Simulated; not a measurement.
# Rh2Se4, a composed functional: a self-consistent calculation at fixed positions

Program: an electronic-structure code (development build), plane waves with its own PAW datasets. The cell is a known structure type with other elements put in, at an estimated volume. It was generated, and needn't be a real material.

## Input

Lengths are in Å, energies in eV and positions fractional. Keys for the starting density, mixing and convergence are left out.

```yaml
crystal:
  lattice:
    - [0.0, 4.481614, 0.0]
    - [4.464338, -2.240807, 0.0]
    - [-0.416966, 2.240807, -7.460546]
  atoms:
    - { symbol: Rh, position: [0.131, 0.75, 0.75] }
    - { symbol: Rh, position: [0.869, 0.25, 0.25] }
    - { symbol: Se, position: [0.794, 0.7952, 0.4752] }
    - { symbol: Se, position: [0.474, 0.7048, 0.0248] }
    - { symbol: Se, position: [0.206, 0.2048, 0.5248] }
    - { symbol: Se, position: [0.526, 0.2952, 0.9752] }
kpoints:
  mp_grid: { grid: [5, 4, 3], shift: [0.0, 0.0, 0.0] }
magnetization:
  spin_polarized: false
scf:
  occupations: { method: fermi_dirac }
  lower_state_search: "off"
hamiltonian:
  pseudopotentials: { kind: paw }
  xc:
    exchange: { pbe: { weight: 1.0, kappa: 0.675, mu: 0.1761 } }
    correlation: pbesol
basis:
  ecutwfc: 420
```

## Result

- Free energy: -34555.5873 eV per cell, -5759.2645 eV per atom (its zero depends on the PAW datasets)
- Energy extrapolated to zero smearing: -34555.4979 eV per cell
- Valence electrons: 98
- k-points at the start of the run: 31
- Spin: not polarised

Electrons near each atom are the smooth valence density's integral over a sphere (radii in Å: Rh 1.40, Se 1.40). The spheres may overlap, only waves up to 11 Å⁻¹ are summed, and the values aren't ionic charges.

| Atom | Electrons |
|---|---|
| Rh 1 | 15.75 |
| Rh 2 | 15.75 |
| Se 3 | 15.07 |
| Se 4 | 15.07 |
| Se 5 | 15.07 |
| Se 6 | 15.07 |

Long-wave Fourier components of the smooth valence density, as its integral over the cell times exp(-iG·r), in electrons:

| h k l | d, Å | Re | Im |
|---|---|---|---|
| 0 1 -1 | 3.924 | 4.29 | 0.00 |
| 1 0 0 | 3.892 | -0.38 | 0.00 |
| 1 -1 1 | 3.892 | -0.38 | 0.00 |
| 1 0 1 | 3.843 | -9.06 | 0.00 |
| 1 -1 0 | 3.843 | 9.07 | 0.00 |
| 0 1 1 | 3.736 | -31.1 | 0.00 |
| 0 0 2 | 3.730 | 21.4 | 0.00 |
| 1 0 -1 | 3.158 | -46.8 | 0.00 |
| 1 -1 2 | 3.158 | 46.8 | 0.00 |
| 1 0 2 | 3.082 | -37.2 | 0.00 |
| 1 -1 -1 | 3.082 | -37.2 | 0.00 |
| 1 1 0 | 2.462 | 5.16 | 0.00 |
| 1 -2 1 | 2.462 | -5.16 | 0.00 |
| 1 1 1 | 2.425 | 10.7 | 0.00 |

This state isn't known to be the ground state.
